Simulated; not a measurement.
# Pd4Lu4P2, a composed functional: a self-consistent calculation at fixed positions

Program: an electronic-structure code (development build), plane waves with its own PAW datasets. The cell is a slab in vacuum. It was generated, and needn't be a real material.

## Input

Lengths are in Å, energies in eV and positions fractional. Keys for the starting density, mixing and convergence are left out.

```yaml
crystal:
  lattice:
    - [7.308942, 0.0, 0.0]
    - [-0.026485, 3.404568, 0.0]
    - [0.0, 0.0, 23.08190412]
  atoms:
    - { symbol: Pd, position: [0.878891, 0.997594, 0.54132361] }
    - { symbol: Pd, position: [0.368907, 0.989193, 0.46607129] }
    - { symbol: Pd, position: [0.117959, 0.997448, 0.62265958] }
    - { symbol: Pd, position: [0.614946, 0.013188, 0.38196194] }
    - { symbol: Lu, position: [0.657494, 0.50423, 0.47572811] }
    - { symbol: Lu, position: [0.162853, 0.462575, 0.53102587] }
    - { symbol: Lu, position: [0.328039, 0.497612, 0.36825385] }
    - { symbol: Lu, position: [0.828021, 0.493003, 0.63174615] }
    - { symbol: P, position: [0.009632, 0.992201, 0.42253263] }
    - { symbol: P, position: [0.493715, 0.999069, 0.57935998] }
kpoints:
  mp_grid: { grid: [3, 5, 1], shift: [0.0, 0.5, 0.0] }
magnetization:
  spin_polarized: false
scf:
  occupations: { method: fermi_dirac, width: 0.0632 }
  lower_state_search: "off"
hamiltonian:
  pseudopotentials: { kind: paw }
  xc: { exchange: r2scan, correlation: pbe }
efield:
  axis: 3
  dipole_correction: true
  amplitude: -0.055
basis:
  ecutwfc: 500
```

## Result

- Free energy: -88428.1160 eV per cell, -8842.8116 eV per atom (its zero depends on the PAW datasets)
- Energy extrapolated to zero smearing: -88428.0658 eV per cell
- Valence electrons: 182
- k-points at the start of the run: 8
- Spin: not polarised

Electrons near each atom are the smooth valence density's integral over a sphere (radii in Å: Pd 1.40, Lu 1.40, P 1.39). The spheres may overlap, only waves up to 11 Å⁻¹ are summed, and the values aren't ionic charges.

| Atom | Electrons |
|---|---|
| Pd 1 | 17.68 |
| Pd 2 | 17.63 |
| Pd 3 | 17.45 |
| Pd 4 | 17.40 |
| Lu 5 | 23.00 |
| Lu 6 | 23.07 |
| Lu 7 | 22.85 |
| Lu 8 | 22.90 |
| P 9 | 4.22 |
| P 10 | 4.27 |

Long-wave Fourier components of the smooth valence density, as its integral over the cell times exp(-iG·r), in electrons:

| h k l | d, Å | Re | Im |
|---|---|---|---|
| 0 0 1 | 23.082 | -152 | 2.29 |
| 0 0 2 | 11.541 | 79.7 | -3.50 |
| 0 0 3 | 7.694 | -8.25 | 3.42 |
| 1 0 0 | 7.309 | -0.12 | -1.82 |
| 1 0 1 | 6.968 | -12.7 | 39.9 |
| 1 0 -1 | 6.968 | 13.7 | -37.0 |
| 1 0 2 | 6.175 | 13.9 | -57.4 |
| 1 0 -2 | 6.175 | -16.7 | 56.3 |
| 0 0 4 | 5.771 | -25.8 | -2.71 |
| 1 0 3 | 5.299 | -1.63 | 48.6 |
| 1 0 -3 | 5.299 | 6.16 | -48.7 |
| 0 0 5 | 4.616 | 14.0 | 2.30 |
| 1 0 4 | 4.529 | -16.1 | -24.2 |
| 1 0 -4 | 4.529 | 10.7 | 24.4 |

This state isn't known to be the ground state.
